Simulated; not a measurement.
# Pd2Ta2H2, r2SCAN: a self-consistent calculation at fixed positions

Program: an electronic-structure code (development build), plane waves with its own PAW datasets. The cell is a known structure type with other elements put in, at an estimated volume. It was generated, and needn't be a real material.

## Input

Lengths are in Å, energies in eV and positions fractional. Keys for the starting density, mixing and convergence are left out.

```yaml
crystal:
  lattice:
    - [3.063053, 0.0, 0.0]
    - [0.0, 3.063053, 0.0]
    - [0.0, 0.0, 7.754565]
  atoms:
    - { symbol: Pd, position: [0.0, 0.5, 0.9] }
    - { symbol: Pd, position: [0.5, 0.0, 0.1] }
    - { symbol: Ta, position: [0.0, 0.5, 0.335] }
    - { symbol: Ta, position: [0.5, 0.0, 0.665] }
    - { symbol: H, position: [0.0, 0.5, 0.617] }
    - { symbol: H, position: [0.5, 0.0, 0.383] }
kpoints:
  mp_grid: { grid: [6, 6, 3], shift: [0.0, 0.0, 0.0] }
magnetization:
  spin_polarized: false
scf:
  occupations: { method: fermi_dirac }
  lower_state_search: "off"
hamiltonian:
  pseudopotentials: { kind: paw }
  xc: r2scan
basis:
  ecutwfc: 500
```

## Result

- Free energy: -33892.8782 eV per cell, -5648.8130 eV per atom (its zero depends on the PAW datasets)
- Energy extrapolated to zero smearing: -33892.8250 eV per cell
- Valence electrons: 64
- k-points at the start of the run: 20
- Spin: not polarised

Electrons near each atom are the smooth valence density's integral over a sphere (radii in Å: Pd 1.40, Ta 1.40, H 0.66). The spheres may overlap, only waves up to 11 Å⁻¹ are summed, and the values aren't ionic charges.

| Atom | Electrons |
|---|---|
| Pd 1 | 17.51 |
| Pd 2 | 17.51 |
| Ta 3 | 11.08 |
| Ta 4 | 11.08 |
| H 5 | 0.66 |
| H 6 | 0.66 |

Long-wave Fourier components of the smooth valence density, as its integral over the cell times exp(-iG·r), in electrons:

| h k l | d, Å | Re | Im |
|---|---|---|---|
| 0 0 1 | 7.755 | 14.0 | 0.00 |
| 0 0 2 | 3.877 | 0.52 | 0.00 |
| 0 1 1 | 2.849 | 0.00 | -3.48 |
| 0 1 -1 | 2.849 | 0.00 | 3.48 |
| 1 0 1 | 2.849 | 0.00 | 3.48 |
| 1 0 -1 | 2.849 | 0.00 | -3.48 |
| 0 0 3 | 2.585 | 4.95 | 0.00 |
| 0 1 2 | 2.404 | 0.00 | -25.3 |
| 0 1 -2 | 2.404 | 0.00 | 25.3 |
| 1 0 2 | 2.404 | 0.00 | 25.3 |
| 1 0 -2 | 2.404 | 0.00 | -25.3 |
| 1 1 0 | 2.166 | -25.2 | 0.00 |
| 1 -1 0 | 2.166 | -25.2 | 0.00 |
| 1 1 1 | 2.086 | -8.34 | 0.00 |

This state isn't known to be the ground state.
